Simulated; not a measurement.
# CoS4Mo2, PBE with spin-orbit coupling: a self-consistent calculation at fixed positions

Program: an electronic-structure code (development build), plane waves with its own PAW datasets. The cell is strained, with displaced atoms. It was generated, and needn't be a real material.

## Input

Lengths are in Å, energies in eV and positions fractional. Keys for the starting density, mixing and convergence are left out.

```yaml
crystal:
  lattice:
    - [-0.010404, 3.259657, 0.010482]
    - [3.819401, -1.625047, 5.229884]
    - [2.751942, -0.025563, -5.09835]
  atoms:
    - { symbol: Co, position: [0.999841, 0.028951, 0.993297], spin: 3, spin_axis: [0.47499, -0.00441, -0.87998] }
    - { symbol: S, position: [0.334302, 0.748609, 0.020915] }
    - { symbol: S, position: [0.630553, 0.292602, 0.940786] }
    - { symbol: S, position: [0.0752, 0.185855, 0.443671] }
    - { symbol: S, position: [0.931716, 0.828941, 0.60467] }
    - { symbol: Mo, position: [0.301515, 0.489609, 0.308754], spin: 2, spin_axis: [0.47499, -0.00441, -0.87998] }
    - { symbol: Mo, position: [0.725315, 0.47251, 0.67957], spin: 2, spin_axis: [0.47499, -0.00441, -0.87998] }
kpoints:
  mp_grid: { grid: [6, 3, 4], shift: [0.5, 0.0, 0.5] }
magnetization:
  noncollinear: true
  spin_orbit: true
scf:
  occupations: { method: fermi_dirac }
hamiltonian:
  pseudopotentials: { kind: paw_fr }
  xc: pbe
basis:
  ecutwfc: 420
```

## Result

- Free energy: -18651.6307 eV per cell, -2664.5187 eV per atom (its zero depends on the PAW datasets)
- Energy extrapolated to zero smearing: -18651.5633 eV per cell
- Valence electrons: 69
- k-points at the start of the run: 72
- Spin: spinor wavefunctions
- Total spin moment of the cell: about (-0.4, -0.1, -0.9) μB

Electrons near each atom are the smooth valence density's integral over a sphere (radii in Å: Co 1.39, S 1.32, Mo 1.40). The spheres may overlap, only waves up to 11 Å⁻¹ are summed, and the values aren't ionic charges. The spin moments are the program's own, under a smooth weight round each atom that overlaps its neighbours', so an atom can show some of a neighbour's spin and they needn't add up to the total.

| Atom | Electrons | Spin moment (x, y, z), μB |
|---|---|---|
| Co 1 | 16.97 | -0.37, -0.13, -0.77 |
| S 2 | 5.36 | -0.01, -0.01, -0.03 |
| S 3 | 5.61 | -0.01, 0.00, -0.03 |
| S 4 | 5.56 | -0.01, 0.00, -0.01 |
| S 5 | 5.52 | -0.01, 0.00, -0.01 |
| Mo 6 | 12.68 | -0.01, 0.00, -0.01 |
| Mo 7 | 12.97 | 0.00, 0.00, -0.01 |

Long-wave Fourier components of the smooth valence density, as its integral over the cell times exp(-iG·r), in electrons:

| h k l | d, Å | Re | Im |
|---|---|---|---|
| 0 1 0 | 5.843 | -5.10 | -5.57 |
| 0 0 1 | 5.226 | 7.14 | 2.58 |
| 0 1 -1 | 5.154 | 19.7 | -1.80 |
| 0 1 1 | 3.259 | 16.2 | 0.28 |
| 0 2 -1 | 3.207 | 7.83 | -4.05 |
| 1 -1 0 | 3.142 | 16.0 | 0.84 |
| 1 0 0 | 3.138 | 10.7 | -0.12 |
| 0 2 0 | 2.921 | 18.3 | 0.72 |
| 0 1 -2 | 2.896 | 17.3 | -2.43 |
| 1 0 -1 | 2.851 | 22.0 | -2.59 |
| 1 -1 1 | 2.830 | 19.6 | 0.10 |
| 0 0 2 | 2.613 | 8.06 | 0.55 |
| 0 2 -2 | 2.577 | -5.18 | -6.18 |
| 1 -1 -1 | 2.574 | -7.70 | 3.58 |

This state isn't known to be the ground state.
